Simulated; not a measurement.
# Rb3F5Tl, r2SCAN: a self-consistent calculation at fixed positions

Program: an electronic-structure code (development build), plane waves with its own PAW datasets. The cell is a crystal's, with a point defect. It was generated, and needn't be a real material.

## Input

Lengths are in Å, energies in eV and positions fractional. Keys for the starting density, mixing and convergence are left out.

```yaml
crystal:
  lattice:
    - [-0.111534, 6.365613, 0.066286]
    - [6.273099, -0.111534, -0.032571]
    - [3.1043, 3.079177, -4.841905]
  atoms:
    - { symbol: Rb, position: [0.515837, 0.504533, 0.999021] }
    - { symbol: F, position: [0.796949, 0.779714, 0.412961] }
    - { symbol: Rb, position: [0.763962, 0.268814, 0.503239] }
    - { symbol: Rb, position: [0.248803, 0.742878, 0.488398] }
    - { symbol: F, position: [0.99515, 0.304675, 0.000939] }
    - { symbol: F, position: [0.27848, 0.004315, 0.989156] }
    - { symbol: F, position: [0.001398, 0.704043, 0.991651] }
    - { symbol: F, position: [0.685317, 0.981619, 0.999132] }
    - { symbol: Tl, position: [0.002396, 0.018031, 0.988863] }
kpoints:
  mp_grid: { grid: [4, 4, 4], shift: [0.5, 0.0, 0.5] }
magnetization:
  spin_polarized: false
scf:
  occupations: { method: methfessel_paxton, width: 0.0305 }
  lower_state_search: "off"
hamiltonian:
  pseudopotentials: { kind: paw }
  xc: r2scan
basis:
  ecutwfc: 500
```

## Result

- Free energy: -25343.0231 eV per cell, -2815.8915 eV per atom (its zero depends on the PAW datasets)
- Energy extrapolated to zero smearing: -25343.0231 eV per cell
- Valence electrons: 75
- k-points at the start of the run: 32
- Spin: not polarised

Electrons near each atom are the smooth valence density's integral over a sphere (radii in Å: Rb 1.40, F 0.96, Tl 1.40). The spheres may overlap, only waves up to 11 Å⁻¹ are summed, and the values aren't ionic charges.

| Atom | Electrons |
|---|---|
| Rb 1 | 7.44 |
| F 2 | 6.76 |
| Rb 3 | 7.49 |
| Rb 4 | 7.48 |
| F 5 | 6.85 |
| F 6 | 6.91 |
| F 7 | 6.79 |
| F 8 | 6.78 |
| Tl 9 | 12.63 |

Long-wave Fourier components of the smooth valence density, as its integral over the cell times exp(-iG·r), in electrons:

| h k l | d, Å | Re | Im |
|---|---|---|---|
| 1 0 0 | 5.372 | 15.6 | 6.51 |
| 0 1 1 | 5.291 | 16.3 | -5.28 |
| 1 0 1 | 5.274 | 13.8 | -5.16 |
| 0 1 0 | 5.246 | 12.7 | 6.25 |
| 0 0 1 | 4.858 | 23.7 | -2.13 |
| 1 -1 0 | 4.546 | 2.57 | -0.52 |
| 1 1 1 | 4.389 | 1.55 | -1.02 |
| 1 -1 -1 | 3.355 | 9.96 | 2.90 |
| 1 -1 1 | 3.285 | 10.2 | -1.65 |
| 1 1 0 | 3.268 | 8.40 | -0.21 |
| 1 1 2 | 3.245 | 8.72 | -4.76 |
| 2 0 1 | 3.181 | 28.5 | -3.27 |
| 0 2 1 | 3.135 | 28.2 | 0.89 |
| 1 0 -1 | 2.910 | 5.94 | -4.25 |

This state isn't known to be the ground state.
